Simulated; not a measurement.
# N2C8Br4Ru2, PBE: a self-consistent calculation at fixed positions

Program: an electronic-structure code (development build), plane waves with its own PAW datasets. The cell is a known structure type with other elements put in, at an estimated volume. It was generated, and needn't be a real material. It carries a charge of +1 e.

## Input

Lengths are in Å, energies in eV and positions fractional. Keys for the starting density, mixing and convergence are left out.

```yaml
crystal:
  lattice:
    - [0.0, 6.677661, 0.0]
    - [6.857822, -3.33883, 0.0]
    - [-2.030149, 3.33883, -7.947942]
  atoms:
    - { symbol: "N", position: [0.8752, 0.8673, 0.1169] }
    - { symbol: "N", position: [0.1248, 0.1327, 0.8831] }
    - { symbol: C, position: [0.8544, 0.0025, 0.2937] }
    - { symbol: C, position: [0.1456, 0.9975, 0.7063] }
    - { symbol: C, position: [0.7609, 0.6536, 0.1318] }
    - { symbol: C, position: [0.2391, 0.3464, 0.8682] }
    - { symbol: C, position: [0.757, 0.8991, 0.0207] }
    - { symbol: C, position: [0.8786, 0.1009, 0.9793] }
    - { symbol: C, position: [0.243, 0.1009, 0.9793] }
    - { symbol: C, position: [0.1214, 0.8991, 0.0207] }
    - { symbol: Br, position: [0.14941, 0.62488, 0.32606] }
    - { symbol: Br, position: [0.85059, 0.37512, 0.67394] }
    - { symbol: Ru, position: [0.25464, 0.5, 0.5] }
    - { symbol: Ru, position: [0.74536, 0.5, 0.5] }
    - { symbol: Br, position: [0.4556, 0.25361, 0.34241] }
    - { symbol: Br, position: [0.5444, 0.74639, 0.65759] }
kpoints:
  mp_grid: { grid: [3, 3, 3], shift: [0.0, 0.0, 0.5] }
magnetization:
  spin_polarized: false
scf:
  occupations: { method: fermi_dirac }
  lower_state_search: "off"
hamiltonian:
  pseudopotentials: { kind: paw }
  xc: pbe
total_charge: 1
basis:
  ecutwfc: 420
```

## Result

- Free energy: -25631.6876 eV per cell, -1601.9805 eV per atom (its zero depends on the PAW datasets)
- Energy extrapolated to zero smearing: -25631.3803 eV per cell
- Valence electrons: 101
- k-points at the start of the run: 10
- Spin: not polarised

Electrons near each atom are the smooth valence density's integral over a sphere (radii in Å: N 1.02, C 1.06, Br 1.40, Ru 1.40). The spheres may overlap, only waves up to 11 Å⁻¹ are summed, and the values aren't ionic charges.

| Atom | Electrons |
|---|---|
| N 1 | 5.53 |
| N 2 | 5.53 |
| C 3 | 3.34 |
| C 4 | 3.34 |
| C 5 | 3.35 |
| C 6 | 3.35 |
| C 7 | 3.90 |
| C 8 | 3.90 |
| C 9 | 3.90 |
| C 10 | 3.90 |
| Br 11 | 5.99 |
| Br 12 | 5.99 |
| Ru 13 | 14.83 |
| Ru 14 | 14.83 |
| Br 15 | 6.01 |
| Br 16 | 6.01 |

Long-wave Fourier components of the smooth valence density, as the integral over the cell of the density times exp(-iG·r), in electrons:

| h k l | d, Å | Re | Im |
|---|---|---|---|
| 0 0 1 | 7.948 | -17.2 | 0.00 |
| 0 1 0 | 6.644 | -16.4 | 0.00 |
| 0 1 -1 | 5.861 | 34.7 | 0.00 |
| 1 0 0 | 5.802 | 10.9 | 0.00 |
| 1 -1 1 | 5.802 | 10.9 | 0.00 |
| 1 0 1 | 5.393 | 16.2 | 0.00 |
| 1 -1 0 | 5.393 | 16.2 | 0.00 |
| 0 1 1 | 4.571 | 44.2 | 0.00 |
| 1 0 -1 | 4.200 | 6.18 | 0.00 |
| 1 -1 2 | 4.200 | 6.18 | 0.00 |
| 0 0 2 | 3.974 | 22.4 | 0.00 |
| 0 1 -2 | 3.857 | -28.7 | 0.00 |
| 1 -2 1 | 3.771 | 0.89 | 0.00 |
| 1 1 0 | 3.771 | 0.89 | 0.00 |

This state isn't known to be the ground state.
